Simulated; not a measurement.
# CeAu2Si2, r2SCAN: a self-consistent calculation at fixed positions

Program: an electronic-structure code (development build), plane waves with its own PAW datasets. The cell is a known structure type with other elements put in, then strained and with its atoms displaced. It was generated, and needn't be a real material.

## Input

Lengths are in Å, energies in eV and positions fractional. Keys for the starting density, mixing and convergence are left out.

```yaml
crystal:
  lattice:
    - [0.0317, 4.294872, 0.017114]
    - [4.458848, 0.0317, -0.036049]
    - [2.28896, 2.142546, -5.338822]
  atoms:
    - { symbol: Ce, position: [0.008309, 0.018198, 0.981763] }
    - { symbol: Au, position: [0.763878, 0.245171, 0.507339] }
    - { symbol: Au, position: [0.23435, 0.7509, 0.508244] }
    - { symbol: Si, position: [0.359527, 0.369049, 0.239757] }
    - { symbol: Si, position: [0.635651, 0.648638, 0.751518] }
kpoints:
  mp_grid: { grid: [5, 5, 4], shift: [0.0, 0.5, 0.0] }
magnetization:
  spin_polarized: false
scf:
  occupations: { method: methfessel_paxton, width: 0.0436 }
  lower_state_search: standard
hamiltonian:
  pseudopotentials: { kind: paw }
  xc: r2scan
basis:
  ecutwfc: 500
```

## Result

- Free energy: -34197.2457 eV per cell, -6839.4491 eV per atom (its zero depends on the PAW datasets)
- Energy extrapolated to zero smearing: -34197.2457 eV per cell
- Valence electrons: 58
- k-points at the start of the run: 51
- Spin: not polarised

Electrons near each atom are the smooth valence density's integral over a sphere (radii in Å: Ce 1.40, Au 1.40, Si 1.40). The spheres may overlap, only waves up to 11 Å⁻¹ are summed, and the values aren't ionic charges.

| Atom | Electrons |
|---|---|
| Ce 1 | 9.20 |
| Au 2 | 18.04 |
| Au 3 | 18.03 |
| Si 4 | 3.36 |
| Si 5 | 3.48 |

Long-wave Fourier components of the smooth valence density, as the integral over the cell of the density times exp(-iG·r), in electrons:

| h k l | d, Å | Re | Im |
|---|---|---|---|
| 0 0 1 | 5.329 | -23.5 | 2.57 |
| 0 1 1 | 4.137 | 3.03 | 0.12 |
| 0 1 0 | 4.089 | 4.70 | -0.64 |
| 1 0 0 | 3.994 | 6.76 | -0.38 |
| 1 0 1 | 3.972 | 0.99 | 0.40 |
| 1 1 1 | 3.116 | -17.2 | 0.47 |
| 1 -1 0 | 3.071 | -17.0 | 0.62 |
| 0 1 2 | 2.801 | 5.42 | 0.42 |
| 0 1 -1 | 2.756 | 4.56 | -1.00 |
| 1 0 -1 | 2.748 | 2.84 | -0.78 |
| 1 0 2 | 2.727 | 6.40 | 0.55 |
| 1 1 2 | 2.696 | 25.0 | -1.45 |
| 1 1 0 | 2.683 | 24.3 | -0.21 |
| 1 -1 -1 | 2.680 | 24.6 | 0.69 |

This state isn't known to be the ground state. Spin polarisation was switched off, and a magnetic state may lie much lower.
